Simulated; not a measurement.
# ThCl6Cs2, r2SCAN: a self-consistent calculation at fixed positions

Program: an electronic-structure code (development build), plane waves with its own PAW datasets. The cell is disordered. It was generated, and needn't be a real material.

## Input

Lengths are in Å, energies in eV and positions fractional. Keys for the starting density, mixing and convergence are left out.

```yaml
crystal:
  lattice:
    - [6.514199, -1.995415, 0.536373]
    - [-1.244692, 7.665106, 0.200929]
    - [1.146567, -0.752948, 6.921531]
  atoms:
    - { symbol: Th, position: [0.632771, 0.301128, 0.2846] }
    - { symbol: Cl, position: [0.907234, 0.068835, 0.749574] }
    - { symbol: Cl, position: [0.988667, 0.432487, 0.622977] }
    - { symbol: Cl, position: [0.53388, 0.930237, 0.002032] }
    - { symbol: Cl, position: [0.13857, 0.915748, 0.065121] }
    - { symbol: Cl, position: [0.071367, 0.856568, 0.526536] }
    - { symbol: Cl, position: [0.09207, 0.16014, 0.389055] }
    - { symbol: Cs, position: [0.556294, 0.78881, 0.44861] }
    - { symbol: Cs, position: [0.284586, 0.433242, 0.968944] }
kpoints:
  mp_grid: { grid: [3, 3, 3], shift: [0.0, 0.0, 0.0] }
magnetization:
  spin_polarized: false
scf:
  occupations: { method: fermi_dirac, width: 0.0644 }
  lower_state_search: "off"
hamiltonian:
  pseudopotentials: { kind: paw }
  xc: r2scan
basis:
  ecutwfc: 500
```

## Result

- Free energy: -31120.7533 eV per cell, -3457.8615 eV per atom (its zero depends on the PAW datasets)
- Energy extrapolated to zero smearing: -31120.6658 eV per cell
- Valence electrons: 72
- k-points at the start of the run: 14
- Spin: not polarised

Electrons near each atom are the smooth valence density's integral over a sphere (radii in Å: Th 1.40, Cl 1.28, Cs 1.40). The spheres may overlap, only waves up to 11 Å⁻¹ are summed, and the values aren't ionic charges.

| Atom | Electrons |
|---|---|
| Th 1 | 8.30 |
| Cl 2 | 6.14 |
| Cl 3 | 6.14 |
| Cl 4 | 6.13 |
| Cl 5 | 6.13 |
| Cl 6 | 6.16 |
| Cl 7 | 6.17 |
| Cs 8 | 6.68 |
| Cs 9 | 6.68 |

Long-wave Fourier components of the smooth valence density, as its integral over the cell times exp(-iG·r), in electrons:

| h k l | d, Å | Re | Im |
|---|---|---|---|
| 0 1 0 | 6.980 | 10.8 | -4.19 |
| 0 0 1 | 6.807 | -5.16 | -4.51 |
| 1 -1 0 | 5.966 | 1.00 | 5.75 |
| 1 0 0 | 5.958 | 6.54 | -3.49 |
| 1 0 1 | 5.143 | -9.18 | 4.62 |
| 1 -1 1 | 5.117 | -12.2 | 0.64 |
| 0 1 1 | 4.900 | -1.63 | -1.33 |
| 0 1 -1 | 4.847 | 4.62 | 0.87 |
| 1 -1 -1 | 4.043 | 8.15 | 1.35 |
| 1 0 -1 | 4.026 | -8.47 | -15.1 |
| 1 -2 0 | 3.805 | 3.44 | -0.69 |
| 1 1 0 | 3.799 | 6.09 | -3.65 |
| 1 1 1 | 3.570 | -3.68 | 3.71 |
| 1 -2 1 | 3.544 | -12.1 | -3.93 |

This state isn't known to be the ground state.
